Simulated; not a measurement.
# Pd2H6Eu2, PBE: a self-consistent calculation at fixed positions

Program: an electronic-structure code (development build), plane waves with its own PAW datasets. The cell is strained, with displaced atoms. It was generated, and needn't be a real material.

## Input

Lengths are in Å, energies in eV and positions fractional. Keys for the starting density, mixing and convergence are left out.

```yaml
crystal:
  lattice:
    - [3.713705, -0.076177, -3.653295]
    - [-0.103339, 3.793377, -0.027162]
    - [3.752303, -0.130501, 3.691893]
  atoms:
    - { symbol: Pd, position: [0.001149, 0.011766, 0.984393] }
    - { symbol: Pd, position: [0.495314, 0.99694, 0.488055] }
    - { symbol: H, position: [0.242348, 0.007277, 0.258118] }
    - { symbol: H, position: [0.749398, 0.998928, 0.761223] }
    - { symbol: H, position: [0.996282, 0.493542, 0.014209] }
    - { symbol: H, position: [0.485084, 0.494243, 0.514897] }
    - { symbol: H, position: [0.25014, 0.989011, 0.747861] }
    - { symbol: H, position: [0.750212, 0.027128, 0.239591] }
    - { symbol: Eu, position: [0.004998, 0.507206, 0.482218] }
    - { symbol: Eu, position: [0.496842, 0.503941, 0.991088] }
kpoints:
  mp_grid: { grid: [4, 5, 4], shift: [0.0, 0.5, 0.5] }
magnetization:
  spin_polarized: false
scf:
  occupations: { method: fermi_dirac }
  lower_state_search: "off"
hamiltonian:
  pseudopotentials: { kind: paw }
  xc: pbe
basis:
  ecutwfc: 420
```

## Result

- Free energy: -31565.6061 eV per cell, -3156.5606 eV per atom (its zero depends on the PAW datasets)
- Energy extrapolated to zero smearing: -31564.8057 eV per cell
- Valence electrons: 76
- k-points at the start of the run: 40
- Spin: not polarised

Electrons near each atom are the smooth valence density's integral over a sphere (radii in Å: Pd 1.40, H 0.66, Eu 1.40). The spheres may overlap, only waves up to 11 Å⁻¹ are summed, and the values aren't ionic charges.

| Atom | Electrons |
|---|---|
| Pd 1 | 17.63 |
| Pd 2 | 17.58 |
| H 3 | 0.66 |
| H 4 | 0.66 |
| H 5 | 0.65 |
| H 6 | 0.65 |
| H 7 | 0.67 |
| H 8 | 0.66 |
| Eu 9 | 14.78 |
| Eu 10 | 14.78 |

Long-wave Fourier components of the smooth valence density, as its integral over the cell times exp(-iG·r), in electrons:

| h k l | d, Å | Re | Im |
|---|---|---|---|
| 0 0 1 | 5.259 | 0.09 | -0.40 |
| 1 0 0 | 5.207 | 0.04 | -1.33 |
| 0 1 0 | 3.789 | 5.64 | -0.10 |
| 1 0 1 | 3.729 | 5.62 | 0.91 |
| 1 0 -1 | 3.672 | 5.70 | 0.45 |
| 0 1 -1 | 3.148 | 0.00 | -2.19 |
| 1 -1 0 | 3.106 | -0.14 | 1.04 |
| 1 1 0 | 3.023 | 0.16 | -0.79 |
| 0 1 1 | 3.005 | -0.13 | -0.48 |
| 1 -1 1 | 2.733 | 37.6 | 4.92 |
| 1 1 -1 | 2.656 | 36.6 | -4.33 |
| 0 0 2 | 2.629 | 35.9 | 6.25 |
| 1 -1 -1 | 2.618 | 36.2 | -1.95 |
| 2 0 0 | 2.604 | 36.0 | 0.34 |

This state isn't known to be the ground state.
